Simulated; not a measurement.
# N2Cd2S8Li4, a composed functional: a self-consistent calculation at fixed positions

Program: an electronic-structure code (development build), plane waves with its own PAW datasets. The cell is a known structure type with other elements put in, at an estimated volume, with no exact symmetry. It was generated, and needn't be a real material.

## Input

Lengths are in Å, energies in eV and positions fractional. Keys for the starting density, mixing and convergence are left out.

```yaml
crystal:
  lattice:
    - [7.70674757, -0.01289113, 0.08349568]
    - [-0.01129243, 6.69666856, -0.03072966]
    - [0.06809999, -0.02861332, 6.22557005]
  atoms:
    - { symbol: "N", position: [0.505363, 0.164013, 0.79414] }
    - { symbol: "N", position: [0.007346, 0.836777, 0.314998] }
    - { symbol: Cd, position: [0.488873, 0.842151, 0.299844] }
    - { symbol: Cd, position: [0.01108, 0.189324, 0.804235] }
    - { symbol: S, position: [0.49327, 0.185002, 0.154831] }
    - { symbol: S, position: [0.987103, 0.806303, 0.672508] }
    - { symbol: S, position: [0.499224, 0.84345, 0.707846] }
    - { symbol: S, position: [0.011524, 0.157732, 0.179218] }
    - { symbol: S, position: [0.267213, 0.340255, 0.683027] }
    - { symbol: S, position: [0.234594, 0.661252, 0.176779] }
    - { symbol: S, position: [0.753317, 0.349366, 0.681572] }
    - { symbol: S, position: [0.748434, 0.650471, 0.160478] }
    - { symbol: Li, position: [0.246845, 0.330329, 0.324582] }
    - { symbol: Li, position: [0.264246, 0.679969, 0.807181] }
    - { symbol: Li, position: [0.734128, 0.32891, 0.303661] }
    - { symbol: Li, position: [0.740729, 0.671414, 0.812144] }
kpoints:
  mp_grid: { grid: [3, 3, 3], shift: [0.5, 0.5, 0.0] }
magnetization:
  spin_polarized: false
scf:
  occupations: { method: fermi_dirac }
  lower_state_search: "off"
hamiltonian:
  pseudopotentials: { kind: paw }
  xc: { exchange: { pbe: 0.15, b88: 0.85 }, correlation: pbe }
basis:
  ecutwfc: 420
```

## Result

- Free energy: -25368.2957 eV per cell, -1585.5185 eV per atom (its zero depends on the PAW datasets)
- Energy extrapolated to zero smearing: -25368.1522 eV per cell
- Valence electrons: 110
- k-points at the start of the run: 14
- Spin: not polarised

Electrons near each atom are the smooth valence density's integral over a sphere (radii in Å: N 1.02, Cd 1.40, S 1.32, Li 1.40). The spheres may overlap, only waves up to 11 Å⁻¹ are summed, and the values aren't ionic charges.

| Atom | Electrons |
|---|---|
| N 1 | 4.23 |
| N 2 | 4.20 |
| Cd 3 | 18.84 |
| Cd 4 | 18.98 |
| S 5 | 5.18 |
| S 6 | 5.10 |
| S 7 | 5.20 |
| S 8 | 5.19 |
| S 9 | 5.24 |
| S 10 | 5.17 |
| S 11 | 5.18 |
| S 12 | 5.14 |
| Li 13 | 3.14 |
| Li 14 | 3.16 |
| Li 15 | 3.03 |
| Li 16 | 3.40 |

Long-wave Fourier components of the smooth valence density, as its integral over the cell times exp(-iG·r), in electrons:

| h k l | d, Å | Re | Im |
|---|---|---|---|
| 1 0 0 | 7.705 | -0.62 | -2.76 |
| 0 1 0 | 6.696 | 14.6 | -1.44 |
| 0 0 1 | 6.224 | 1.88 | 1.06 |
| 1 -1 0 | 5.062 | -2.43 | 19.6 |
| 1 1 0 | 5.046 | -3.53 | -23.3 |
| 1 0 1 | 4.894 | 5.63 | 22.9 |
| 1 0 -1 | 4.791 | 7.84 | -21.9 |
| 0 1 -1 | 4.580 | -26.3 | -6.04 |
| 0 1 1 | 4.538 | 25.0 | -11.5 |
| 1 -1 1 | 3.969 | 1.93 | 12.0 |
| 1 1 1 | 3.934 | 3.31 | 4.60 |
| 1 1 -1 | 3.906 | 1.45 | -8.64 |
| 1 -1 -1 | 3.887 | 5.65 | -9.73 |
| 2 0 0 | 3.853 | 29.2 | -0.38 |

This state isn't known to be the ground state.
